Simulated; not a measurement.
# F8Rb2As2, r2SCAN: a self-consistent calculation at fixed positions

Program: an electronic-structure code (development build), plane waves with its own PAW datasets. The cell is a known structure type with other elements put in, then strained and with its atoms displaced. It was generated, and needn't be a real material.

## Input

Lengths are in Å, energies in eV and positions fractional. Keys for the starting density, mixing and convergence are left out.

```yaml
crystal:
  lattice:
    - [6.563246, 0.133368, 0.047087]
    - [0.098507, 4.874344, 0.057146]
    - [-3.097975, 0.028307, 7.961994]
  atoms:
    - { symbol: F, position: [0.549691, 0.960627, 0.71609] }
    - { symbol: F, position: [0.462544, 0.429377, 0.302871] }
    - { symbol: Rb, position: [0.087564, 0.79927, 0.788082] }
    - { symbol: Rb, position: [0.909851, 0.290029, 0.235573] }
    - { symbol: F, position: [0.470994, 0.369079, 0.886377] }
    - { symbol: F, position: [0.523664, 0.88495, 0.131333] }
    - { symbol: As, position: [0.541601, 0.275227, 0.697437] }
    - { symbol: As, position: [0.470694, 0.791314, 0.310482] }
    - { symbol: F, position: [0.830634, 0.3562, 0.832424] }
    - { symbol: F, position: [0.157978, 0.809061, 0.173032] }
    - { symbol: F, position: [0.202108, 0.270656, 0.59069] }
    - { symbol: F, position: [0.761116, 0.776721, 0.417148] }
kpoints:
  mp_grid: { grid: [3, 4, 3], shift: [0.5, 0.5, 0.5] }
magnetization:
  spin_polarized: false
scf:
  occupations: { method: cold, width: 0.0276 }
  lower_state_search: "off"
hamiltonian:
  pseudopotentials: { kind: paw }
  xc: r2scan
basis:
  ecutwfc: 500
```

## Result

- Free energy: -22769.1219 eV per cell, -1897.4268 eV per atom (its zero depends on the PAW datasets)
- Energy extrapolated to zero smearing: -22769.1219 eV per cell
- Valence electrons: 104
- k-points at the start of the run: 18
- Spin: not polarised

Electrons near each atom are the smooth valence density's integral over a sphere (radii in Å: F 0.96, Rb 1.40, As 1.40). The spheres may overlap, only waves up to 11 Å⁻¹ are summed, and the values aren't ionic charges.

| Atom | Electrons |
|---|---|
| F 1 | 6.97 |
| F 2 | 6.76 |
| Rb 3 | 7.43 |
| Rb 4 | 7.43 |
| F 5 | 6.71 |
| F 6 | 6.78 |
| As 7 | 15.76 |
| As 8 | 15.34 |
| F 9 | 6.73 |
| F 10 | 6.72 |
| F 11 | 6.70 |
| F 12 | 6.78 |

Long-wave Fourier components of the smooth valence density, as its integral over the cell times exp(-iG·r), in electrons:

| h k l | d, Å | Re | Im |
|---|---|---|---|
| 0 0 1 | 7.982 | -6.10 | -0.16 |
| 1 0 0 | 6.129 | -29.9 | 1.69 |
| 1 0 -1 | 6.003 | 9.34 | -1.79 |
| 0 1 0 | 4.870 | 0.89 | -1.21 |
| 0 1 1 | 4.200 | 27.5 | -2.50 |
| 1 0 1 | 4.193 | 1.46 | -0.02 |
| 0 1 -1 | 4.116 | -28.9 | 3.44 |
| 1 0 -2 | 4.074 | 25.7 | 1.25 |
| 0 0 2 | 3.991 | -38.3 | 3.53 |
| 1 1 0 | 3.902 | 2.80 | -0.59 |
| 1 1 -1 | 3.835 | 36.6 | -0.47 |
| 1 -1 -1 | 3.732 | -37.8 | -5.89 |
| 1 -1 0 | 3.730 | -7.10 | -2.53 |
| 2 0 -1 | 3.278 | -7.39 | 3.47 |

This state isn't known to be the ground state.
